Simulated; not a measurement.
# Ca2Sb2Li2, PBE: a self-consistent calculation at fixed positions

Program: an electronic-structure code (development build), plane waves with its own PAW datasets. The cell is a crystal's, with a point defect. It was generated, and needn't be a real material.

## Input

Lengths are in Å, energies in eV and positions fractional. Keys for the starting density, mixing and convergence are left out.

```yaml
crystal:
  lattice:
    - [4.53398, 0.181958, -0.105594]
    - [-2.10941, 4.030778, 0.00274]
    - [-0.171305, -0.09377, 7.784467]
  atoms:
    - { symbol: Ca, position: [0.328924, 0.664305, 0.996245] }
    - { symbol: Ca, position: [0.665688, 0.339921, 0.500044] }
    - { symbol: Sb, position: [0.993467, 0.007587, 0.154602] }
    - { symbol: Li, position: [0.005995, 0.011958, 0.662477] }
    - { symbol: Sb, position: [0.328861, 0.668209, 0.395353] }
    - { symbol: Li, position: [0.66279, 0.334357, 0.883256] }
kpoints:
  mp_grid: { grid: [5, 5, 3], shift: [0.0, 0.0, 0.0] }
magnetization:
  spin_polarized: false
scf:
  occupations: { method: gaussian, width: 0.0102 }
  lower_state_search: "off"
hamiltonian:
  pseudopotentials: { kind: paw }
  xc: pbe
basis:
  ecutwfc: 420
```

## Result

- Free energy: -17011.8153 eV per cell, -2835.3025 eV per atom (its zero depends on the PAW datasets)
- Energy extrapolated to zero smearing: -17011.8152 eV per cell
- Valence electrons: 56
- k-points at the start of the run: 38
- Spin: not polarised

Electrons near each atom are the smooth valence density's integral over a sphere (radii in Å: Ca 1.40, Sb 1.40, Li 1.40). The spheres may overlap, only waves up to 11 Å⁻¹ are summed, and the values aren't ionic charges.

| Atom | Electrons |
|---|---|
| Ca 1 | 8.60 |
| Ca 2 | 8.68 |
| Sb 3 | 13.14 |
| Li 4 | 2.54 |
| Sb 5 | 13.30 |
| Li 6 | 2.63 |

Long-wave Fourier components of the smooth valence density, as the integral over the cell of the density times exp(-iG·r), in electrons:

| h k l | d, Å | Re | Im |
|---|---|---|---|
| 0 0 1 | 7.777 | -2.50 | -15.4 |
| 0 1 0 | 4.111 | -0.67 | 7.22 |
| 1 0 0 | 4.098 | -0.05 | -7.63 |
| 0 0 2 | 3.889 | 11.8 | 0.83 |
| 1 -1 0 | 3.838 | -0.46 | 8.03 |
| 1 0 -1 | 3.703 | 14.4 | 2.00 |
| 0 1 -1 | 3.667 | 1.98 | 6.79 |
| 0 1 1 | 3.603 | 14.3 | -1.97 |
| 1 0 1 | 3.552 | 1.94 | -6.86 |
| 1 -1 -1 | 3.479 | 1.00 | 7.30 |
| 1 -1 1 | 3.405 | 14.4 | -0.56 |
| 1 0 -2 | 2.895 | -16.6 | 12.5 |
| 0 1 -2 | 2.856 | -4.33 | 16.5 |
| 0 1 2 | 2.795 | -16.7 | -12.3 |

This state isn't known to be the ground state.
